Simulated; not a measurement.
# Cs2FeF6Na, PBE: a self-consistent calculation at fixed positions

Program: an electronic-structure code (development build), plane waves with its own PAW datasets. The cell is strained, with displaced atoms. It was generated, and needn't be a real material.

## Input

Lengths are in Å, energies in eV and positions fractional. Keys for the starting density, mixing and convergence are left out.

```yaml
crystal:
  lattice:
    - [-0.034127, 4.27157, 4.350359]
    - [4.405459, -0.124174, 4.440405]
    - [4.327666, 4.283824, -0.046381]
  atoms:
    - { symbol: Cs, position: [0.255664, 0.254775, 0.275065] }
    - { symbol: Cs, position: [0.735014, 0.77481, 0.762465] }
    - { symbol: Fe, position: [0.008069, 0.019859, 0.018391] }
    - { symbol: F, position: [0.782555, 0.229889, 0.20117] }
    - { symbol: F, position: [0.22832, 0.750916, 0.251051] }
    - { symbol: F, position: [0.215408, 0.775586, 0.797886] }
    - { symbol: F, position: [0.779131, 0.207648, 0.814079] }
    - { symbol: F, position: [0.214231, 0.178271, 0.825201] }
    - { symbol: F, position: [0.75799, 0.777496, 0.190426] }
    - { symbol: Na, position: [0.515262, 0.493583, 0.532283] }
kpoints:
  mp_grid: { grid: [4, 4, 4], shift: [0.0, 0.0, 0.5] }
magnetization:
  spin_polarized: false
scf:
  occupations: { method: fermi_dirac }
  lower_state_search: "off"
hamiltonian:
  pseudopotentials: { kind: paw }
  xc: pbe
basis:
  ecutwfc: 420
```

## Result

- Free energy: -22165.0786 eV per cell, -2216.5079 eV per atom (its zero depends on the PAW datasets)
- Energy extrapolated to zero smearing: -22164.9474 eV per cell
- Valence electrons: 85
- k-points at the start of the run: 32
- Spin: not polarised

Electrons near each atom are the smooth valence density's integral over a sphere (radii in Å: Cs 1.40, Fe 1.40, F 0.96, Na 1.40). The spheres may overlap, only waves up to 11 Å⁻¹ are summed, and the values aren't ionic charges.

| Atom | Electrons |
|---|---|
| Cs 1 | 6.72 |
| Cs 2 | 6.73 |
| Fe 3 | 17.46 |
| F 4 | 6.76 |
| F 5 | 6.68 |
| F 6 | 6.68 |
| F 7 | 6.71 |
| F 8 | 6.84 |
| F 9 | 6.68 |
| Na 10 | 8.22 |

Long-wave Fourier components of the smooth valence density, as the integral over the cell of the density times exp(-iG·r), in electrons:

| h k l | d, Å | Re | Im |
|---|---|---|---|
| 0 1 0 | 5.171 | 14.3 | -1.09 |
| 0 0 1 | 5.049 | 17.4 | -0.81 |
| 1 0 0 | 5.031 | 11.8 | 0.20 |
| 1 1 1 | 4.978 | 12.3 | -2.10 |
| 1 1 0 | 4.417 | 24.2 | -3.43 |
| 0 1 1 | 4.382 | 23.7 | -1.82 |
| 1 0 1 | 4.337 | 23.0 | -0.18 |
| 0 1 -1 | 3.144 | 17.4 | -3.64 |
| 1 2 1 | 3.126 | 14.0 | -10.6 |
| 1 -1 0 | 3.123 | 14.4 | 1.58 |
| 1 0 -1 | 3.096 | 16.3 | 3.08 |
| 2 1 1 | 3.048 | 13.3 | -8.72 |
| 1 1 2 | 3.044 | 13.2 | -4.84 |
| 1 2 0 | 2.694 | -1.31 | -5.31 |

This state isn't known to be the ground state. Spin polarisation was switched off, and a magnetic state may lie much lower.
